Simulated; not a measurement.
# CuCrS2, PBEsol: a self-consistent calculation at fixed positions

Program: an electronic-structure code (development build), plane waves with its own PAW datasets. The cell is strained, with displaced atoms. It was generated, and needn't be a real material.

## Input

Lengths are in Å, energies in eV and positions fractional. Keys for the starting density, mixing and convergence are left out.

```yaml
crystal:
  lattice:
    - [1.754397, 3.032643, 0.001621]
    - [-1.743365, 3.026274, -0.00399]
    - [0.00635, -2.022083, 6.266883]
  atoms:
    - { symbol: Cu, position: [0.173443, 0.095586, 0.435095], spin: 1, spin_axis: [1.0, 0.0, 0.0] }
    - { symbol: Cr, position: [0.962488, 0.015578, 0.00458], spin: 3, spin_axis: [1.0, 0.0, 0.0] }
    - { symbol: S, position: [0.305137, 0.371383, 0.820715] }
    - { symbol: S, position: [0.737961, 0.788302, 0.176261] }
kpoints:
  mp_grid: { grid: [6, 6, 3], shift: [0.5, 0.0, 0.0] }
magnetization:
  noncollinear: true
  spin_orbit: false
  spin_spiral: { q: [0.004, 0.205, -0.152] }
scf:
  occupations: { method: fermi_dirac }
hamiltonian:
  pseudopotentials: { kind: paw }
  xc: pbesol
basis:
  ecutwfc: 420
```

## Result

- Free energy: -11708.1802 eV per cell, -2927.0451 eV per atom (its zero depends on the PAW datasets)
- Energy extrapolated to zero smearing: -11708.1559 eV per cell
- Valence electrons: 45
- k-points at the start of the run: 54
- Spin: spinor wavefunctions

Electrons near each atom are the smooth valence density's integral over a sphere (radii in Å: Cu 1.40, Cr 1.40, S 1.32). The spheres may overlap, only waves up to 11 Å⁻¹ are summed, and the values aren't ionic charges. The spin moments are the program's own, under a smooth weight round each atom that overlaps its neighbours', so an atom can show some of a neighbour's spin and they needn't add up to the total. Each is in the spiral's frame at its atom.

| Atom | Electrons | Spin moment (x, y, z), μB |
|---|---|---|
| Cu 1 | 18.27 | 0.04, 0.01, 0.00 |
| Cr 2 | 14.22 | 2.03, 0.00, 0.00 |
| S 3 | 5.55 | 0.08, 0.01, 0.00 |
| S 4 | 5.68 | 0.11, 0.04, 0.00 |

Long-wave Fourier components of the smooth valence density, as the integral over the cell of the density times exp(-iG·r), in electrons:

| h k l | d, Å | Re | Im |
|---|---|---|---|
| 0 0 1 | 6.266 | 0.66 | -7.30 |
| 0 0 2 | 3.133 | 16.3 | 10.2 |
| 1 0 0 | 2.996 | 14.8 | -10.5 |
| 1 1 -1 | 2.991 | 16.6 | 14.1 |
| 0 1 0 | 2.985 | 20.1 | -8.47 |
| 1 0 -1 | 2.885 | 3.11 | 17.4 |
| 1 1 0 | 2.883 | 3.90 | -10.3 |
| 0 1 -1 | 2.882 | -2.62 | 13.8 |
| 1 0 1 | 2.552 | 0.63 | 9.78 |
| 1 1 -2 | 2.547 | 0.02 | -8.30 |
| 0 1 1 | 2.540 | -2.47 | 0.19 |
| 0 1 -2 | 2.360 | 8.17 | -12.0 |
| 1 0 -2 | 2.358 | 1.29 | -9.46 |
| 1 1 1 | 2.358 | 2.13 | 14.6 |

This state isn't known to be the ground state.
